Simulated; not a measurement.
# Cs2Ni2Cl6, r2SCAN +U: a self-consistent calculation at fixed positions

Program: an electronic-structure code (development build), plane waves with its own PAW datasets. The cell is disordered. It was generated, and needn't be a real material.

## Input

Lengths are in Å, energies in eV and positions fractional. Keys for the starting density, mixing and convergence are left out.

```yaml
crystal:
  lattice:
    - [7.298163, -0.109824, 1.28267]
    - [0.769509, 6.198301, -0.063816]
    - [0.831493, -0.572999, 6.403663]
  atoms:
    - { symbol: Cs, position: [0.041505, 0.206957, 0.026342] }
    - { symbol: Cs, position: [0.798187, 0.710913, 0.743808] }
    - { symbol: Ni, position: [0.703886, 0.202847, 0.543725] }
    - { symbol: Ni, position: [0.372312, 0.427067, 0.516814] }
    - { symbol: Cl, position: [0.660436, 0.606235, 0.286955] }
    - { symbol: Cl, position: [0.434257, 0.12098, 0.195249] }
    - { symbol: Cl, position: [0.471168, 0.379264, 0.922934] }
    - { symbol: Cl, position: [0.334395, 0.756559, 0.22279] }
    - { symbol: Cl, position: [0.979518, 0.730186, 0.206716] }
    - { symbol: Cl, position: [0.267892, 0.696963, 0.871367] }
kpoints:
  mp_grid: { grid: [3, 3, 3], shift: [0.5, 0.5, 0.0] }
magnetization:
  spin_polarized: false
scf:
  occupations: { method: fermi_dirac, width: 0.0302 }
  lower_state_search: "off"
hamiltonian:
  pseudopotentials: { kind: paw }
  xc: r2scan
  hubbard:
    projectors: all-electron-ortho-atomic
    sites: [{ species: Ni, l: d, u_eff: 3.65 }]
basis:
  ecutwfc: 500
```

## Result

- Free energy: -29560.7919 eV per cell, -2956.0792 eV per atom (its zero depends on the PAW datasets)
- Energy extrapolated to zero smearing: -29560.7777 eV per cell
- Valence electrons: 96
- k-points at the start of the run: 14
- Spin: not polarised

Electrons near each atom are the smooth valence density's integral over a sphere (radii in Å: Cs 1.40, Ni 1.38, Cl 1.28). The spheres may overlap, only waves up to 11 Å⁻¹ are summed, and the values aren't ionic charges.

| Atom | Electrons |
|---|---|
| Cs 1 | 6.69 |
| Cs 2 | 6.68 |
| Ni 3 | 17.03 |
| Ni 4 | 16.99 |
| Cl 5 | 6.15 |
| Cl 6 | 6.14 |
| Cl 7 | 6.17 |
| Cl 8 | 6.17 |
| Cl 9 | 6.20 |
| Cl 10 | 6.25 |

Eigenvalues of the Hubbard occupation matrices (for one spin):

- Ni 3 3d: 0.77 0.94 0.97 0.98 0.98
- Ni 4 3d: 0.59 0.92 0.98 0.99 0.99

Long-wave Fourier components of the smooth valence density, as its integral over the cell times exp(-iG·r), in electrons:

| h k l | d, Å | Re | Im |
|---|---|---|---|
| 1 0 0 | 7.007 | -20.6 | -0.08 |
| 0 1 0 | 6.167 | -17.1 | -10.1 |
| 0 0 1 | 6.143 | -13.7 | -4.18 |
| 1 0 1 | 5.550 | 10.2 | -12.1 |
| 1 1 0 | 4.977 | 18.7 | 23.1 |
| 0 1 -1 | 4.638 | 1.81 | 20.6 |
| 1 -1 0 | 4.346 | 3.90 | -2.82 |
| 1 -1 1 | 4.126 | -4.99 | -2.72 |
| 1 1 1 | 4.125 | -20.8 | -14.8 |
| 0 1 1 | 4.114 | 15.1 | 13.0 |
| 1 0 -1 | 4.040 | 19.6 | -10.8 |
| 1 1 -1 | 3.652 | -3.84 | -25.7 |
| 2 0 1 | 3.554 | 19.2 | -15.3 |
| 2 0 0 | 3.503 | -9.70 | 13.1 |

This state isn't known to be the ground state.
